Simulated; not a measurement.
# O4Sn2LaFeGe3, r2SCAN: a self-consistent calculation at fixed positions

Program: an electronic-structure code (development build), plane waves with its own PAW datasets. The cell is a stack of two films. It was generated, and needn't be a real material.

## Input

Lengths are in Å, energies in eV and positions fractional. Keys for the starting density, mixing and convergence are left out.

```yaml
crystal:
  lattice:
    - [4.500465, -0.005654, -0.00249]
    - [-0.005654, 4.513915, -0.006335]
    - [-0.004742, -0.012064, 8.592034]
  atoms:
    - { symbol: O, position: [0.924613, 0.19507, 0.116269] }
    - { symbol: O, position: [0.809186, 0.686003, 0.293221] }
    - { symbol: O, position: [0.313358, 0.592267, 0.09635] }
    - { symbol: O, position: [0.426975, 0.092282, 0.31375] }
    - { symbol: Sn, position: [0.611474, 0.887303, 0.106949] }
    - { symbol: Sn, position: [0.085104, 0.414237, 0.303146] }
    - { symbol: La, position: [0.554071, 0.69587, 0.523295] }
    - { symbol: Fe, position: [0.557817, 0.692992, 0.89397] }
    - { symbol: Ge, position: [0.039381, 0.209716, 0.611999] }
    - { symbol: Ge, position: [0.550644, 0.219074, 0.802088] }
    - { symbol: Ge, position: [0.069114, 0.722825, 0.796032] }
kpoints:
  mp_grid: { grid: [4, 4, 2], shift: [0.5, 0.0, 0.0] }
magnetization:
  spin_polarized: false
scf:
  occupations: { method: fermi_dirac, width: 0.0227 }
  lower_state_search: "off"
hamiltonian:
  pseudopotentials: { kind: paw }
  xc: r2scan
basis:
  ecutwfc: 500
```

## Result

- Free energy: -38005.7180 eV per cell, -3455.0653 eV per atom (its zero depends on the PAW datasets)
- Energy extrapolated to zero smearing: -38005.7107 eV per cell
- Valence electrons: 121
- k-points at the start of the run: 16
- Spin: not polarised

Electrons near each atom are the smooth valence density's integral over a sphere (radii in Å: O 0.95, Sn 1.40, La 1.40, Fe 1.40, Ge 1.40). The spheres may overlap, only waves up to 11 Å⁻¹ are summed, and the values aren't ionic charges.

| Atom | Electrons |
|---|---|
| O 1 | 5.72 |
| O 2 | 5.97 |
| O 3 | 5.74 |
| O 4 | 5.66 |
| Sn 5 | 13.16 |
| Sn 6 | 13.00 |
| La 7 | 8.29 |
| Fe 8 | 16.54 |
| Ge 9 | 12.92 |
| Ge 10 | 12.96 |
| Ge 11 | 12.92 |

Long-wave Fourier components of the smooth valence density, as its integral over the cell times exp(-iG·r), in electrons:

| h k l | d, Å | Re | Im |
|---|---|---|---|
| 0 0 1 | 8.592 | 11.8 | 6.26 |
| 0 1 0 | 4.514 | -5.07 | 9.17 |
| 1 0 0 | 4.500 | -7.42 | 4.58 |
| 0 0 2 | 4.296 | -18.9 | 5.74 |
| 0 1 -1 | 4.001 | 3.93 | 15.8 |
| 0 1 1 | 3.991 | -0.58 | 18.6 |
| 1 0 -1 | 3.989 | -18.7 | 12.4 |
| 1 0 1 | 3.985 | -18.1 | 3.07 |
| 1 -1 0 | 3.191 | -0.99 | 22.0 |
| 1 1 0 | 3.183 | -15.2 | -7.07 |
| 0 1 -2 | 3.116 | 15.6 | 19.8 |
| 1 0 -2 | 3.109 | -10.0 | 17.7 |
| 0 1 2 | 3.108 | -10.2 | -5.05 |
| 1 0 2 | 3.106 | -11.0 | -9.85 |

This state isn't known to be the ground state.
